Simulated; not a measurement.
# Cr2Na4F8, r2SCAN: a self-consistent calculation at fixed positions

Program: an electronic-structure code (development build), plane waves with its own PAW datasets. The cell matches entry 7222944 of the Crystallography Open Database, at 0.972 times its volume per atom.

## Input

Lengths are in Å, energies in eV and positions fractional. Keys for the starting density, mixing and convergence are left out.

```yaml
crystal:
  lattice:
    - [3.316485, 0.0, 0.0]
    - [0.0, 9.459113, 0.0]
    - [-0.279019, 0.0, 5.60473]
  atoms:
    - { symbol: Cr, position: [0.0, 0.0, 0.0] }
    - { symbol: Cr, position: [0.0, 0.5, 0.5] }
    - { symbol: Na, position: [0.5128, 0.1826, 0.4272] }
    - { symbol: Na, position: [0.4872, 0.6826, 0.0728] }
    - { symbol: Na, position: [0.4872, 0.8174, 0.5728] }
    - { symbol: Na, position: [0.5128, 0.3174, 0.9272] }
    - { symbol: F, position: [0.5627, 0.4507, 0.2619] }
    - { symbol: F, position: [0.4373, 0.9507, 0.2381] }
    - { symbol: F, position: [0.4373, 0.5493, 0.7381] }
    - { symbol: F, position: [0.5627, 0.0493, 0.7619] }
    - { symbol: F, position: [0.0061, 0.1922, 0.1367] }
    - { symbol: F, position: [0.9939, 0.6922, 0.3633] }
    - { symbol: F, position: [0.9939, 0.8078, 0.8633] }
    - { symbol: F, position: [0.0061, 0.3078, 0.6367] }
kpoints:
  mp_grid: { grid: [5, 2, 3], shift: [0.0, 0.5, 0.0] }
magnetization:
  spin_polarized: false
scf:
  occupations: { method: gaussian, width: 0.1896 }
  lower_state_search: "off"
hamiltonian:
  pseudopotentials: { kind: paw }
  xc: r2scan
basis:
  ecutwfc: 500
```

## Result

- Free energy: -19208.2908 eV per cell, -1372.0208 eV per atom (its zero depends on the PAW datasets)
- Energy extrapolated to zero smearing: -19208.1064 eV per cell
- Valence electrons: 120
- k-points at the start of the run: 8
- Spin: not polarised

Electrons near each atom are the smooth valence density's integral over a sphere (radii in Å: Cr 1.40, Na 1.40, F 0.96). The spheres may overlap, only waves up to 11 Å⁻¹ are summed, and the values aren't ionic charges.

| Atom | Electrons |
|---|---|
| Cr 1 | 13.54 |
| Cr 2 | 13.54 |
| Na 3 | 8.38 |
| Na 4 | 8.38 |
| Na 5 | 8.38 |
| Na 6 | 8.38 |
| F 7 | 6.75 |
| F 8 | 6.75 |
| F 9 | 6.75 |
| F 10 | 6.75 |
| F 11 | 6.77 |
| F 12 | 6.77 |
| F 13 | 6.77 |
| F 14 | 6.77 |

Long-wave Fourier components of the smooth valence density, as its integral over the cell times exp(-iG·r), in electrons:

| h k l | d, Å | Re | Im |
|---|---|---|---|
| 0 1 1 | 4.822 | 19.7 | 0.00 |
| 0 1 -1 | 4.822 | 19.7 | 0.00 |
| 0 2 0 | 4.730 | 4.31 | 0.00 |
| 0 2 1 | 3.615 | -7.62 | 0.00 |
| 0 2 -1 | 3.615 | 7.62 | 0.00 |
| 1 0 0 | 3.312 | -6.00 | 0.00 |
| 1 1 0 | 3.126 | 3.81 | 0.00 |
| 1 -1 0 | 3.126 | -3.81 | 0.00 |
| 0 0 2 | 2.802 | 9.48 | 0.00 |
| 1 1 -1 | 2.786 | 38.5 | 0.00 |
| 1 -1 -1 | 2.786 | 38.5 | 0.00 |
| 0 3 1 | 2.748 | 28.5 | 0.00 |
| 0 3 -1 | 2.748 | 28.5 | 0.00 |
| 1 2 0 | 2.713 | 3.13 | 0.00 |

This state isn't known to be the ground state.
